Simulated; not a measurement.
# Li2Ge2O8, r2SCAN: a self-consistent calculation at fixed positions

Program: an electronic-structure code (development build), plane waves with its own PAW datasets. The cell is a known structure type with other elements put in, at an estimated volume. It was generated, and needn't be a real material.

## Input

Lengths are in Å, energies in eV and positions fractional. Keys for the starting density, mixing and convergence are left out.

```yaml
crystal:
  lattice:
    - [4.490787, 2.825002, 0.0]
    - [4.490787, -2.825002, 0.0]
    - [0.179701, 0.0, -4.493629]
  atoms:
    - { symbol: Li, position: [0.259, 0.259, 0.5142] }
    - { symbol: Li, position: [0.741, 0.741, 0.4858] }
    - { symbol: Ge, position: [0.7716, 0.2284, 0.0] }
    - { symbol: Ge, position: [0.2284, 0.7716, 0.0] }
    - { symbol: O, position: [0.3953, 0.9055, 0.6988] }
    - { symbol: O, position: [0.0945, 0.6047, 0.3012] }
    - { symbol: O, position: [0.6047, 0.0945, 0.3012] }
    - { symbol: O, position: [0.9055, 0.3953, 0.6988] }
    - { symbol: O, position: [0.1141, 0.1141, 0.2209] }
    - { symbol: O, position: [0.8859, 0.8859, 0.7791] }
    - { symbol: O, position: [0.4023, 0.4023, 0.8025] }
    - { symbol: O, position: [0.5977, 0.5977, 0.1975] }
kpoints:
  mp_grid: { grid: [4, 4, 4], shift: [0.5, 0.5, 0.0] }
magnetization:
  spin_polarized: false
scf:
  occupations: { method: fermi_dirac }
  lower_state_search: "off"
hamiltonian:
  pseudopotentials: { kind: paw }
  xc: r2scan
basis:
  ecutwfc: 500
```

## Result

- Free energy: -13550.6828 eV per cell, -1129.2236 eV per atom (its zero depends on the PAW datasets)
- Energy extrapolated to zero smearing: -13550.4371 eV per cell
- Valence electrons: 82
- k-points at the start of the run: 22
- Spin: not polarised

Electrons near each atom are the smooth valence density's integral over a sphere (radii in Å: Li 1.40, Ge 1.40, O 0.95). The spheres may overlap, only waves up to 11 Å⁻¹ are summed, and the values aren't ionic charges.

| Atom | Electrons |
|---|---|
| Li 1 | 4.92 |
| Li 2 | 4.92 |
| Ge 3 | 14.11 |
| Ge 4 | 14.11 |
| O 5 | 5.48 |
| O 6 | 5.48 |
| O 7 | 5.48 |
| O 8 | 5.48 |
| O 9 | 5.58 |
| O 10 | 5.58 |
| O 11 | 5.54 |
| O 12 | 5.54 |

Long-wave Fourier components of the smooth valence density, as its integral over the cell times exp(-iG·r), in electrons:

| h k l | d, Å | Re | Im |
|---|---|---|---|
| 0 1 0 | 4.781 | 2.57 | 0.00 |
| 1 0 0 | 4.781 | 2.57 | 0.00 |
| 0 0 1 | 4.494 | 16.6 | 0.00 |
| 1 1 0 | 4.487 | 16.3 | 0.00 |
| 0 1 1 | 3.310 | 1.51 | 0.00 |
| 1 0 1 | 3.310 | 1.51 | 0.00 |
| 1 1 1 | 3.241 | 26.0 | 0.00 |
| 0 1 -1 | 3.240 | 1.75 | 0.00 |
| 1 0 -1 | 3.240 | 1.75 | 0.00 |
| 1 1 -1 | 3.114 | 26.8 | 0.00 |
| 1 -1 0 | 2.825 | -13.8 | 0.00 |
| 1 2 0 | 2.644 | 0.26 | 0.00 |
| 2 1 0 | 2.644 | 0.26 | 0.00 |
| 1 -1 1 | 2.392 | -11.0 | 0.00 |

This state isn't known to be the ground state.
